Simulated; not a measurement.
# Hg4C4Ag4S4, r2SCAN: a self-consistent calculation at fixed positions

Program: an electronic-structure code (development build), plane waves with its own PAW datasets. The cell is a known structure type with other elements put in, at an estimated volume. It was generated, and needn't be a real material.

## Input

Lengths are in Å, energies in eV and positions fractional. Keys for the starting density, mixing and convergence are left out.

```yaml
crystal:
  lattice:
    - [8.648228, 0.0, 0.0]
    - [0.0, 4.178005, 0.0]
    - [0.0, 0.0, 8.449233]
  atoms:
    - { symbol: Hg, position: [0.25, 0.5, 0.76843] }
    - { symbol: Hg, position: [0.75, 0.5, 0.23157] }
    - { symbol: C, position: [0.25, 0.0, 0.984] }
    - { symbol: C, position: [0.75, 0.0, 0.016] }
    - { symbol: C, position: [0.25, 0.0, 0.4843] }
    - { symbol: C, position: [0.75, 0.0, 0.5157] }
    - { symbol: Ag, position: [0.0768, 0.0, 0.2061] }
    - { symbol: Ag, position: [0.4232, 0.0, 0.2061] }
    - { symbol: Ag, position: [0.5768, 0.0, 0.7939] }
    - { symbol: Ag, position: [0.9232, 0.0, 0.7939] }
    - { symbol: S, position: [0.0058, 0.5, 0.7497] }
    - { symbol: S, position: [0.4942, 0.5, 0.7497] }
    - { symbol: S, position: [0.5058, 0.5, 0.2503] }
    - { symbol: S, position: [0.9942, 0.5, 0.2503] }
    - { symbol: Hg, position: [0.0, 0.5, 0.5] }
    - { symbol: Hg, position: [0.5, 0.5, 0.5] }
kpoints:
  mp_grid: { grid: [2, 4, 2], shift: [0.0, 0.0, 0.5] }
magnetization:
  spin_polarized: false
scf:
  occupations: { method: methfessel_paxton, width: 0.064 }
  lower_state_search: "off"
hamiltonian:
  pseudopotentials: { kind: paw }
  xc: r2scan
basis:
  ecutwfc: 500
```

## Result

- Free energy: -90323.9545 eV per cell, -5645.2472 eV per atom (its zero depends on the PAW datasets)
- Energy extrapolated to zero smearing: -90323.9559 eV per cell
- Valence electrons: 196
- k-points at the start of the run: 6
- Spin: not polarised

Electrons near each atom are the smooth valence density's integral over a sphere (radii in Å: Hg 1.40, C 1.06, Ag 1.40, S 1.32). The spheres may overlap, only waves up to 11 Å⁻¹ are summed, and the values aren't ionic charges.

| Atom | Electrons |
|---|---|
| Hg 1 | 19.10 |
| Hg 2 | 19.10 |
| C 3 | 3.13 |
| C 4 | 3.13 |
| C 5 | 3.06 |
| C 6 | 3.06 |
| Ag 7 | 18.32 |
| Ag 8 | 18.32 |
| Ag 9 | 18.32 |
| Ag 10 | 18.32 |
| S 11 | 6.26 |
| S 12 | 6.26 |
| S 13 | 6.26 |
| S 14 | 6.26 |
| Hg 15 | 19.13 |
| Hg 16 | 19.13 |

Long-wave Fourier components of the smooth valence density, as its integral over the cell times exp(-iG·r), in electrons:

| h k l | d, Å | Re | Im |
|---|---|---|---|
| 0 0 1 | 8.449 | -13.5 | 0.00 |
| 1 0 1 | 6.044 | 5.22 | 0.00 |
| 1 0 -1 | 6.044 | -5.22 | 0.00 |
| 2 0 0 | 4.324 | 38.6 | 0.00 |
| 0 0 2 | 4.225 | -55.0 | 0.00 |
| 0 1 0 | 4.178 | -4.26 | 0.00 |
| 2 0 1 | 3.849 | -23.9 | 0.00 |
| 2 0 -1 | 3.849 | -23.9 | 0.00 |
| 1 0 2 | 3.796 | -5.21 | 0.00 |
| 1 0 -2 | 3.796 | 5.21 | 0.00 |
| 0 1 1 | 3.745 | 41.4 | 0.00 |
| 0 1 -1 | 3.745 | 41.4 | 0.00 |
| 1 1 1 | 3.437 | -52.3 | 0.00 |
| 1 1 -1 | 3.437 | 52.3 | 0.00 |

This state isn't known to be the ground state.
